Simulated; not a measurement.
# Y8Pd7Sn8, r2SCAN +U: a self-consistent calculation at fixed positions

Program: an electronic-structure code (development build), plane waves with its own PAW datasets. The cell is a crystal's, with a point defect. It was generated, and needn't be a real material.

## Input

Lengths are in Å, energies in eV and positions fractional. Keys for the starting density, mixing and convergence are left out.

```yaml
crystal:
  lattice:
    - [7.475714, 0.077994, 0.228392]
    - [0.097662, 9.359806, -0.029295]
    - [0.243791, -0.024973, 8.107007]
  atoms:
    - { symbol: "Y", position: [0.98019, 0.127326, 0.713687] }
    - { symbol: "Y", position: [0.997325, 0.621066, 0.710748] }
    - { symbol: "Y", position: [0.461003, 0.361422, 0.174516] }
    - { symbol: "Y", position: [0.510012, 0.881828, 0.259529] }
    - { symbol: "Y", position: [0.484872, 0.108, 0.764687] }
    - { symbol: "Y", position: [0.509572, 0.576908, 0.815674] }
    - { symbol: "Y", position: [0.990576, 0.383309, 0.31827] }
    - { symbol: "Y", position: [0.021914, 0.84509, 0.309427] }
    - { symbol: Pd, position: [0.183185, 0.112631, 0.064105] }
    - { symbol: Pd, position: [0.218377, 0.639463, 0.10297] }
    - { symbol: Pd, position: [0.298309, 0.874953, 0.568393] }
    - { symbol: Pd, position: [0.742178, 0.178543, 0.429769] }
    - { symbol: Pd, position: [0.692752, 0.62033, 0.368594] }
    - { symbol: Pd, position: [0.851688, 0.353939, 0.944026] }
    - { symbol: Pd, position: [0.823383, 0.890309, 0.93484] }
    - { symbol: Sn, position: [0.286496, 0.144965, 0.396039] }
    - { symbol: Sn, position: [0.308732, 0.575012, 0.468599] }
    - { symbol: Sn, position: [0.225517, 0.375344, 0.955452] }
    - { symbol: Sn, position: [0.148995, 0.853293, 0.90633] }
    - { symbol: Sn, position: [0.781437, 0.166619, 0.082469] }
    - { symbol: Sn, position: [0.803311, 0.656008, 0.087753] }
    - { symbol: Sn, position: [0.683715, 0.406953, 0.60917] }
    - { symbol: Sn, position: [0.701748, 0.886694, 0.552768] }
kpoints:
  mp_grid: { grid: [3, 2, 3], shift: [0.5, 0.5, 0.5] }
magnetization:
  spin_polarized: false
scf:
  occupations: { method: cold, width: 0.0562 }
  lower_state_search: "off"
hamiltonian:
  pseudopotentials: { kind: paw }
  xc: r2scan
  hubbard:
    projectors: all-electron-ortho-atomic
    sites: [{ species: Pd, l: d, u_eff: 3.11 }]
basis:
  ecutwfc: 500
```

## Result

- Free energy: -128094.1368 eV per cell, -5569.3103 eV per atom (its zero depends on the PAW datasets)
- Energy extrapolated to zero smearing: -128094.1393 eV per cell
- Valence electrons: 326
- k-points at the start of the run: 9
- Spin: not polarised

Electrons near each atom are the smooth valence density's integral over a sphere (radii in Å: Y 1.40, Pd 1.40, Sn 1.40). The spheres may overlap, only waves up to 11 Å⁻¹ are summed, and the values aren't ionic charges.

| Atom | Electrons |
|---|---|
| Y 1 | 8.71 |
| Y 2 | 8.78 |
| Y 3 | 8.95 |
| Y 4 | 8.78 |
| Y 5 | 8.67 |
| Y 6 | 8.90 |
| Y 7 | 8.76 |
| Y 8 | 8.76 |
| Pd 9 | 17.36 |
| Pd 10 | 17.41 |
| Pd 11 | 17.34 |
| Pd 12 | 17.41 |
| Pd 13 | 17.50 |
| Pd 14 | 17.72 |
| Pd 15 | 17.50 |
| Sn 16 | 12.33 |
| Sn 17 | 12.29 |
| Sn 18 | 12.54 |
| Sn 19 | 12.44 |
| Sn 20 | 12.70 |
| Sn 21 | 12.49 |
| Sn 22 | 12.51 |
| Sn 23 | 12.39 |

Eigenvalues of the Hubbard occupation matrices (for one spin):

- Pd 9 4d: 0.93 0.94 0.95 0.97 0.97
- Pd 10 4d: 0.92 0.94 0.95 0.96 0.97
- Pd 11 4d: 0.93 0.94 0.94 0.95 0.96
- Pd 12 4d: 0.93 0.94 0.94 0.96 0.96
- Pd 13 4d: 0.93 0.94 0.95 0.96 0.97
- Pd 14 4d: 0.92 0.94 0.95 0.96 0.97
- Pd 15 4d: 0.92 0.94 0.95 0.96 0.97

Long-wave Fourier components of the smooth valence density, as its integral over the cell times exp(-iG·r), in electrons:

| h k l | d, Å | Re | Im |
|---|---|---|---|
| 0 1 0 | 9.358 | 2.97 | 4.19 |
| 0 0 1 | 8.096 | 15.0 | -16.1 |
| 1 0 0 | 7.464 | 15.7 | 12.8 |
| 0 1 -1 | 6.144 | -4.97 | -19.7 |
| 0 1 1 | 6.101 | -8.54 | -1.36 |
| 1 1 0 | 5.896 | 19.0 | -10.0 |
| 1 -1 0 | 5.776 | -5.72 | -5.63 |
| 1 0 1 | 5.662 | 37.2 | -6.86 |
| 1 0 -1 | 5.329 | 43.7 | -14.9 |
| 1 1 1 | 4.868 | -4.69 | 28.1 |
| 1 -1 1 | 4.821 | 22.3 | -4.43 |
| 0 2 0 | 4.679 | -9.35 | -7.70 |
| 1 1 -1 | 4.671 | -2.22 | 3.50 |
| 1 -1 -1 | 4.592 | 13.9 | 10.4 |

This state isn't known to be the ground state.
